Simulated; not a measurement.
# CsSbF6, a composed functional: a self-consistent calculation at fixed positions

Program: an electronic-structure code (development build), plane waves with its own PAW datasets. The cell is a known structure type with other elements put in, at an estimated volume, with no exact symmetry. It was generated, and needn't be a real material.

## Input

Lengths are in Å, energies in eV and positions fractional. Keys for the starting density, mixing and convergence are left out.

```yaml
crystal:
  lattice:
    - [3.98606991, 2.33026953, 2.69069918]
    - [-4.13515879, 2.38427723, 2.85991675]
    - [-0.02777232, -4.57226937, 2.6574177]
  atoms:
    - { symbol: Cs, position: [0.515324, 0.517423, 0.50684] }
    - { symbol: Sb, position: [0.012226, 0.019565, 0.990721] }
    - { symbol: F, position: [0.175202, 0.285924, 0.912089] }
    - { symbol: F, position: [0.917575, 0.205921, 0.323775] }
    - { symbol: F, position: [0.294445, 0.901433, 0.200384] }
    - { symbol: F, position: [0.780832, 0.73447, 0.107882] }
    - { symbol: F, position: [0.076362, 0.801085, 0.724075] }
    - { symbol: F, position: [0.733312, 0.097105, 0.82764] }
kpoints:
  mp_grid: { grid: [4, 4, 4], shift: [0.0, 0.0, 0.0] }
magnetization:
  spin_polarized: false
scf:
  occupations: { method: cold, width: 0.0514 }
  lower_state_search: "off"
hamiltonian:
  pseudopotentials: { kind: paw }
  xc:
    exchange: { pbe: { weight: 1.0, kappa: 0.649, mu: 0.1616 } }
    correlation: lda
basis:
  ecutwfc: 420
```

## Result

- Free energy: -17036.0919 eV per cell, -2129.5115 eV per atom (its zero depends on the PAW datasets)
- Energy extrapolated to zero smearing: -17036.0919 eV per cell
- Valence electrons: 66
- k-points at the start of the run: 36
- Spin: not polarised

Electrons near each atom are the smooth valence density's integral over a sphere (radii in Å: Cs 1.40, Sb 1.40, F 0.96). The spheres may overlap, only waves up to 11 Å⁻¹ are summed, and the values aren't ionic charges.

| Atom | Electrons |
|---|---|
| Cs 1 | 6.69 |
| Sb 2 | 14.59 |
| F 3 | 6.83 |
| F 4 | 6.67 |
| F 5 | 6.69 |
| F 6 | 6.67 |
| F 7 | 6.76 |
| F 8 | 6.84 |

Long-wave Fourier components of the smooth valence density, as its integral over the cell times exp(-iG·r), in electrons:

| h k l | d, Å | Re | Im |
|---|---|---|---|
| 0 1 0 | 5.489 | 18.2 | -0.61 |
| 1 0 0 | 5.259 | 19.0 | 0.80 |
| 0 0 1 | 5.205 | 17.4 | 0.27 |
| 1 -1 0 | 4.058 | 14.5 | 3.45 |
| 0 1 -1 | 4.035 | 13.7 | -0.98 |
| 1 0 -1 | 3.992 | 12.9 | -3.71 |
| 1 1 0 | 3.582 | 15.2 | -4.07 |
| 0 1 1 | 3.563 | 17.1 | -0.65 |
| 1 0 1 | 3.463 | 13.7 | 1.71 |
| 1 1 -1 | 3.230 | 11.5 | -2.40 |
| 1 -1 -1 | 3.227 | 10.8 | 0.71 |
| 1 -1 1 | 3.173 | 11.5 | 2.38 |
| 0 2 0 | 2.744 | -4.66 | -0.83 |
| 1 1 1 | 2.733 | -17.7 | 2.00 |

This state isn't known to be the ground state.
